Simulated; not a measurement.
# Gd, a composed functional: a self-consistent calculation at fixed positions

Program: an electronic-structure code (development build), plane waves with its own PAW datasets. The cell is a known structure type with other elements put in, then strained and with its atoms displaced. It was generated, and needn't be a real material.

## Input

Lengths are in Å, energies in eV and positions fractional. Keys for the starting density, mixing and convergence are left out.

```yaml
crystal:
  lattice:
    - [-2.057052, 2.053163, 1.692488]
    - [2.056339, -2.054969, 1.693816]
    - [2.056179, 2.054095, -1.694681]
  atoms:
    - { symbol: Gd, position: [0.103078, 0.032514, 0.93067] }
kpoints:
  mp_grid: { grid: [7, 7, 6], shift: [0.0, 0.0, 0.0] }
magnetization:
  spin_polarized: false
scf:
  occupations: { method: fermi_dirac }
  lower_state_search: "off"
hamiltonian:
  pseudopotentials: { kind: paw }
  xc: { exchange: { slater: 0.85, b88: 0.15 }, correlation: pbe }
basis:
  ecutwfc: 420
```

## Result

- Free energy: -9092.8362 eV per cell, -9092.8362 eV per atom (its zero depends on the PAW datasets)
- Energy extrapolated to zero smearing: -9092.4693 eV per cell
- Valence electrons: 18
- k-points at the start of the run: 148
- Spin: not polarised

Electrons near each atom are the smooth valence density's integral over a sphere (radii in Å: Gd 1.40). The spheres may overlap, only waves up to 11 Å⁻¹ are summed, and the values aren't ionic charges.

| Atom | Electrons |
|---|---|
| Gd 1 | 15.95 |

Long-wave Fourier components of the smooth valence density, as its integral over the cell times exp(-iG·r), in electrons:

| h k l | d, Å | Re | Im |
|---|---|---|---|
| 1 -1 0 | 2.907 | 9.20 | -4.37 |
| 0 0 1 | 2.905 | 9.22 | 4.29 |
| 1 0 -1 | 2.615 | 4.32 | -8.15 |
| 0 1 -1 | 2.614 | 7.40 | -5.51 |
| 0 1 0 | 2.614 | 9.02 | -1.87 |
| 1 0 0 | 2.611 | 7.34 | -5.55 |
| 1 -1 -1 | 2.056 | 4.43 | -5.35 |
| 1 -1 1 | 2.054 | 6.94 | -0.05 |
| 1 1 -1 | 1.693 | 1.37 | -4.72 |
| 1 0 -2 | 1.616 | 0.23 | -4.40 |
| 1 -2 0 | 1.616 | 4.28 | -1.04 |
| 2 -1 -1 | 1.616 | 0.19 | -4.40 |
| 1 -2 1 | 1.616 | 4.32 | 0.86 |
| 0 1 -2 | 1.615 | 2.09 | -3.87 |

This state isn't known to be the ground state.
